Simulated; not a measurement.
# As4Zn2, PBE: a self-consistent calculation at fixed positions

Program: an electronic-structure code (development build), plane waves with its own PAW datasets. The cell is a known structure type with other elements put in, at an estimated volume. It was generated, and needn't be a real material.

## Input

Lengths are in Å, energies in eV and positions fractional. Keys for the starting density, mixing and convergence are left out.

```yaml
crystal:
  lattice:
    - [3.774736, 0.0, 0.0]
    - [0.0, 3.774736, 0.0]
    - [0.0, 0.0, 7.73117]
  atoms:
    - { symbol: As, position: [0.0, 0.5, 0.33] }
    - { symbol: As, position: [0.5, 0.0, 0.67] }
    - { symbol: As, position: [0.0, 0.0, 0.0] }
    - { symbol: As, position: [0.5, 0.5, 0.0] }
    - { symbol: Zn, position: [0.0, 0.5, 0.735] }
    - { symbol: Zn, position: [0.5, 0.0, 0.265] }
kpoints:
  mp_grid: { grid: [5, 5, 3], shift: [0.0, 0.0, 0.5] }
magnetization:
  spin_polarized: false
scf:
  occupations: { method: fermi_dirac }
  lower_state_search: "off"
hamiltonian:
  pseudopotentials: { kind: paw }
  xc: pbe
basis:
  ecutwfc: 420
```

## Result

- Free energy: -26060.2367 eV per cell, -4343.3728 eV per atom (its zero depends on the PAW datasets)
- Energy extrapolated to zero smearing: -26060.1881 eV per cell
- Valence electrons: 84
- k-points at the start of the run: 12
- Spin: not polarised

Electrons near each atom are the smooth valence density's integral over a sphere (radii in Å: As 1.40, Zn 1.40). The spheres may overlap, only waves up to 11 Å⁻¹ are summed, and the values aren't ionic charges.

| Atom | Electrons |
|---|---|
| As 1 | 13.85 |
| As 2 | 13.85 |
| As 3 | 14.05 |
| As 4 | 14.05 |
| Zn 5 | 11.24 |
| Zn 6 | 11.24 |

Long-wave Fourier components of the smooth valence density, as its integral over the cell times exp(-iG·r), in electrons:

| h k l | d, Å | Re | Im |
|---|---|---|---|
| 0 0 1 | 7.731 | 12.3 | 0.00 |
| 0 0 2 | 3.866 | -7.93 | 0.00 |
| 0 1 1 | 3.392 | 0.00 | 1.08 |
| 0 1 -1 | 3.392 | 0.00 | -1.08 |
| 1 0 1 | 3.392 | 0.00 | -1.08 |
| 1 0 -1 | 3.392 | 0.00 | 1.08 |
| 0 1 2 | 2.701 | 0.00 | -12.7 |
| 0 1 -2 | 2.701 | 0.00 | 12.7 |
| 1 0 2 | 2.701 | 0.00 | 12.7 |
| 1 0 -2 | 2.701 | 0.00 | -12.7 |
| 1 1 0 | 2.669 | -15.6 | 0.00 |
| 1 -1 0 | 2.669 | -15.6 | 0.00 |
| 0 0 3 | 2.577 | 40.1 | 0.00 |
| 1 1 1 | 2.523 | 27.5 | 0.00 |

This state isn't known to be the ground state.
